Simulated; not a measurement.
# Zr4Cu2S8, PBEsol: a self-consistent calculation at fixed positions

Program: an electronic-structure code (development build), plane waves with its own PAW datasets. The cell is strained, with displaced atoms. It was generated, and needn't be a real material.

## Input

Lengths are in Å, energies in eV and positions fractional. Keys for the starting density, mixing and convergence are left out.

```yaml
crystal:
  lattice:
    - [-0.01939, 5.128587, 5.083852]
    - [5.169066, -0.078301, 5.142763]
    - [5.188085, 5.206517, -0.09732]
  atoms:
    - { symbol: Zr, position: [0.627371, 0.621423, 0.626563] }
    - { symbol: Zr, position: [0.126606, 0.625305, 0.623591] }
    - { symbol: Zr, position: [0.625742, 0.626002, 0.127061] }
    - { symbol: Zr, position: [0.628399, 0.128434, 0.616701] }
    - { symbol: Cu, position: [0.999385, 0.99784, 0.001383] }
    - { symbol: Cu, position: [0.2525, 0.253149, 0.243046] }
    - { symbol: S, position: [0.379062, 0.374668, 0.377543] }
    - { symbol: S, position: [0.37837, 0.880516, 0.863518] }
    - { symbol: S, position: [0.378029, 0.37611, 0.870404] }
    - { symbol: S, position: [0.879131, 0.367625, 0.874264] }
    - { symbol: S, position: [0.875246, 0.383122, 0.370867] }
    - { symbol: S, position: [0.869648, 0.877395, 0.873694] }
    - { symbol: S, position: [0.372938, 0.86974, 0.383521] }
    - { symbol: S, position: [0.88027, 0.870714, 0.376238] }
kpoints:
  mp_grid: { grid: [3, 3, 3], shift: [0.5, 0.5, 0.5] }
magnetization:
  spin_polarized: false
scf:
  occupations: { method: fermi_dirac, width: 0.0273 }
  lower_state_search: "off"
hamiltonian:
  pseudopotentials: { kind: paw }
  xc: pbesol
basis:
  ecutwfc: 420
```

## Result

- Free energy: -36790.5147 eV per cell, -2627.8939 eV per atom (its zero depends on the PAW datasets)
- Energy extrapolated to zero smearing: -36790.5022 eV per cell
- Valence electrons: 134
- k-points at the start of the run: 14
- Spin: not polarised

Electrons near each atom are the smooth valence density's integral over a sphere (radii in Å: Zr 1.40, Cu 1.40, S 1.32). The spheres may overlap, only waves up to 11 Å⁻¹ are summed, and the values aren't ionic charges.

| Atom | Electrons |
|---|---|
| Zr 1 | 10.09 |
| Zr 2 | 10.09 |
| Zr 3 | 10.03 |
| Zr 4 | 10.07 |
| Cu 5 | 18.85 |
| Cu 6 | 18.78 |
| S 7 | 5.50 |
| S 8 | 5.47 |
| S 9 | 5.48 |
| S 10 | 5.46 |
| S 11 | 5.50 |
| S 12 | 5.50 |
| S 13 | 5.48 |
| S 14 | 5.48 |

Long-wave Fourier components of the smooth valence density, as its integral over the cell times exp(-iG·r), in electrons:

| h k l | d, Å | Re | Im |
|---|---|---|---|
| 0 0 1 | 6.062 | 3.62 | -3.86 |
| 0 1 0 | 6.033 | 3.22 | -3.81 |
| 1 0 0 | 5.942 | 3.77 | -3.56 |
| 1 1 1 | 5.912 | 3.67 | 4.18 |
| 1 0 1 | 5.205 | 0.73 | -0.57 |
| 0 1 1 | 5.188 | 0.45 | -0.37 |
| 1 1 0 | 5.160 | 0.46 | 0.91 |
| 0 1 -1 | 3.721 | 31.5 | -1.14 |
| 1 -1 0 | 3.675 | 31.4 | -0.37 |
| 1 1 2 | 3.674 | 31.3 | 1.91 |
| 1 0 -1 | 3.672 | 31.3 | -0.35 |
| 1 2 1 | 3.645 | 31.3 | -0.70 |
| 2 1 1 | 3.611 | 31.2 | -0.07 |
| 1 0 2 | 3.163 | 22.4 | 23.4 |

This state isn't known to be the ground state.
